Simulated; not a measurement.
# Co2CrGa, a composed functional +U: a self-consistent calculation at fixed positions

Program: an electronic-structure code (development build), plane waves with its own PAW datasets. The cell is a known structure type with other elements put in, at an estimated volume. It was generated, and needn't be a real material.

## Input

Lengths are in Å, energies in eV and positions fractional. Keys for the starting density, mixing and convergence are left out.

```yaml
crystal:
  lattice:
    - [0.0, 2.92518, 2.92518]
    - [2.92518, 0.0, 2.92518]
    - [2.92518, 2.92518, 0.0]
  atoms:
    - { symbol: Co, position: [0.25, 0.25, 0.25] }
    - { symbol: Co, position: [0.75, 0.75, 0.75] }
    - { symbol: Cr, position: [0.0, 0.0, 0.0] }
    - { symbol: Ga, position: [0.5, 0.5, 0.5] }
kpoints:
  mp_grid: { grid: [5, 5, 5], shift: [0.0, 0.0, 0.0] }
magnetization:
  spin_polarized: false
scf:
  occupations: { method: fermi_dirac }
  lower_state_search: "off"
hamiltonian:
  pseudopotentials: { kind: paw }
  xc: { exchange: { rpw86: 0.86, rpbe: 0.14 }, correlation: pbe }
  hubbard:
    projectors: all-electron-ortho-atomic
    sites:
      - { species: Co, l: d, u_eff: 5.18 }
      - { species: Cr, l: d, u_eff: 2.25 }
basis:
  ecutwfc: 420
```

## Result

- Free energy: -17496.1510 eV per cell, -4374.0378 eV per atom (its zero depends on the PAW datasets)
- Energy extrapolated to zero smearing: -17496.0369 eV per cell
- Valence electrons: 61
- k-points at the start of the run: 10
- Spin: not polarised

Electrons near each atom are the smooth valence density's integral over a sphere (radii in Å: Co 1.39, Cr 1.40, Ga 1.40). The spheres may overlap, only waves up to 11 Å⁻¹ are summed, and the values aren't ionic charges.

| Atom | Electrons |
|---|---|
| Co 1 | 17.07 |
| Co 2 | 17.07 |
| Cr 3 | 13.59 |
| Ga 4 | 12.52 |

Eigenvalues of the Hubbard occupation matrices (for one spin):

- Co 1 3d: 0.80 0.80 0.82 0.82 0.82
- Co 2 3d: 0.80 0.80 0.82 0.82 0.82
- Cr 3 3d: 0.20 0.20 0.71 0.71 0.71

Long-wave Fourier components of the smooth valence density, as its integral over the cell times exp(-iG·r), in electrons:

| h k l | d, Å | Re | Im |
|---|---|---|---|
| 0 0 1 | 3.378 | 0.40 | 0.00 |
| 0 1 0 | 3.378 | 0.40 | 0.00 |
| 1 0 0 | 3.378 | 0.40 | 0.00 |
| 1 1 1 | 3.378 | 0.40 | 0.00 |
| 0 1 1 | 2.925 | -6.96 | 0.00 |
| 1 0 1 | 2.925 | -6.96 | 0.00 |
| 1 1 0 | 2.925 | -6.96 | 0.00 |
| 1 2 1 | 2.068 | 33.7 | 0.00 |
| 2 1 1 | 2.068 | 33.7 | 0.00 |
| 0 1 -1 | 2.068 | 33.7 | 0.00 |
| 1 0 -1 | 2.068 | 33.7 | 0.00 |
| 1 1 2 | 2.068 | 33.7 | 0.00 |
| 1 -1 0 | 2.068 | 33.7 | 0.00 |
| 0 1 2 | 1.764 | -0.61 | 0.00 |

This state isn't known to be the ground state.
